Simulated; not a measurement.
# Bi2S2, a composed functional: a self-consistent calculation at fixed positions

Program: an electronic-structure code (development build), plane waves with its own PAW datasets. The cell is a known structure type with other elements put in, then strained and with its atoms displaced. It was generated, and needn't be a real material.

## Input

Lengths are in Å, energies in eV and positions fractional. Keys for the starting density, mixing and convergence are left out.

```yaml
crystal:
  lattice:
    - [3.004686, 2.823264, -0.08877]
    - [3.05121, -2.872155, -0.10523]
    - [1.344074, -0.040054, -11.357376]
  atoms:
    - { symbol: Bi, position: [0.804675, 0.797321, 0.363215] }
    - { symbol: Bi, position: [0.196727, 0.17192, 0.640531] }
    - { symbol: S, position: [0.74877, 0.804378, 0.605207] }
    - { symbol: S, position: [0.268058, 0.295241, 0.397463] }
kpoints:
  mp_grid: { grid: [5, 4, 2], shift: [0.0, 0.0, 0.0] }
magnetization:
  spin_polarized: false
scf:
  occupations: { method: fermi_dirac, width: 0.0177 }
  lower_state_search: "off"
hamiltonian:
  pseudopotentials: { kind: paw }
  xc: { exchange: { b88: 0.68, slater: 0.32 }, correlation: pbe }
basis:
  ecutwfc: 420
```

## Result

- Free energy: -26368.8586 eV per cell, -6592.2146 eV per atom (its zero depends on the PAW datasets)
- Energy extrapolated to zero smearing: -26368.8566 eV per cell
- Valence electrons: 42
- k-points at the start of the run: 22
- Spin: not polarised

Electrons near each atom are the smooth valence density's integral over a sphere (radii in Å: Bi 1.40, S 1.32). The spheres may overlap, only waves up to 11 Å⁻¹ are summed, and the values aren't ionic charges.

| Atom | Electrons |
|---|---|
| Bi 1 | 12.65 |
| Bi 2 | 12.74 |
| S 3 | 5.25 |
| S 4 | 5.16 |

Long-wave Fourier components of the smooth valence density, as its integral over the cell times exp(-iG·r), in electrons:

| h k l | d, Å | Re | Im |
|---|---|---|---|
| 0 0 1 | 11.308 | -27.3 | 0.27 |
| 0 0 2 | 5.654 | -1.62 | 0.06 |
| 0 1 0 | 4.160 | 8.09 | 0.69 |
| 1 0 0 | 4.096 | 6.33 | -0.04 |
| 0 1 1 | 4.047 | 4.67 | 2.28 |
| 1 0 1 | 3.979 | 5.95 | 0.11 |
| 0 1 -1 | 3.775 | -14.2 | -3.19 |
| 0 0 3 | 3.769 | 19.3 | -0.67 |
| 1 0 -1 | 3.735 | -13.3 | -0.33 |
| 0 1 2 | 3.536 | -11.8 | -3.39 |
| 1 0 2 | 3.484 | -11.7 | 0.08 |
| 0 1 -2 | 3.191 | 8.74 | 3.27 |
| 1 0 -2 | 3.172 | 8.92 | 0.50 |
| 1 1 1 | 3.009 | 19.5 | -0.36 |

This state isn't known to be the ground state.
